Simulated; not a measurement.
# BaThO3, r2SCAN: a self-consistent calculation at fixed positions

Program: an electronic-structure code (development build), plane waves with its own PAW datasets. The cell is strained, with displaced atoms. It was generated, and needn't be a real material.

## Input

Lengths are in Å, energies in eV and positions fractional. Keys for the starting density, mixing and convergence are left out.

```yaml
crystal:
  lattice:
    - [4.596974, 0.008124, -0.021622]
    - [0.008124, 4.601179, -0.067382]
    - [-0.021622, -0.067382, 4.601274]
  atoms:
    - { symbol: Ba, position: [0.971582, 0.98729, 0.008909] }
    - { symbol: Th, position: [0.507669, 0.485537, 0.502303] }
    - { symbol: O, position: [0.486417, 0.51118, 0.97869] }
    - { symbol: O, position: [0.999086, 0.507596, 0.503668] }
    - { symbol: O, position: [0.509248, 0.00776, 0.49757] }
kpoints:
  mp_grid: { grid: [4, 4, 4], shift: [0.0, 0.5, 0.5] }
magnetization:
  spin_polarized: false
scf:
  occupations: { method: fermi_dirac }
  lower_state_search: "off"
hamiltonian:
  pseudopotentials: { kind: paw }
  xc: r2scan
basis:
  ecutwfc: 500
```

## Result

- Free energy: -20924.4351 eV per cell, -4184.8870 eV per atom (its zero depends on the PAW datasets)
- Energy extrapolated to zero smearing: -20924.4351 eV per cell
- Valence electrons: 40
- k-points at the start of the run: 32
- Spin: not polarised

Electrons near each atom are the smooth valence density's integral over a sphere (radii in Å: Ba 1.40, Th 1.40, O 0.95). The spheres may overlap, only waves up to 11 Å⁻¹ are summed, and the values aren't ionic charges.

| Atom | Electrons |
|---|---|
| Ba 1 | 7.27 |
| Th 2 | 8.81 |
| O 3 | 5.71 |
| O 4 | 5.70 |
| O 5 | 5.71 |

Long-wave Fourier components of the smooth valence density, as its integral over the cell times exp(-iG·r), in electrons:

| h k l | d, Å | Re | Im |
|---|---|---|---|
| 0 1 0 | 4.600 | -6.71 | 0.23 |
| 0 0 1 | 4.600 | -6.79 | 0.56 |
| 1 0 0 | 4.597 | -6.78 | 1.28 |
| 0 1 -1 | 3.301 | 3.81 | 2.23 |
| 1 0 -1 | 3.267 | 3.53 | 0.49 |
| 1 1 0 | 3.257 | 3.52 | 2.00 |
| 1 -1 0 | 3.246 | 3.46 | 0.29 |
| 1 0 1 | 3.236 | 3.62 | -0.99 |
| 0 1 1 | 3.206 | 3.43 | -0.04 |
| 1 1 -1 | 2.693 | 12.2 | -0.44 |
| 1 -1 1 | 2.670 | 12.1 | 1.96 |
| 1 -1 -1 | 2.635 | 12.1 | 1.09 |
| 1 1 1 | 2.624 | 12.0 | 0.39 |
| 0 2 0 | 2.300 | 14.6 | -0.58 |

This state isn't known to be the ground state.
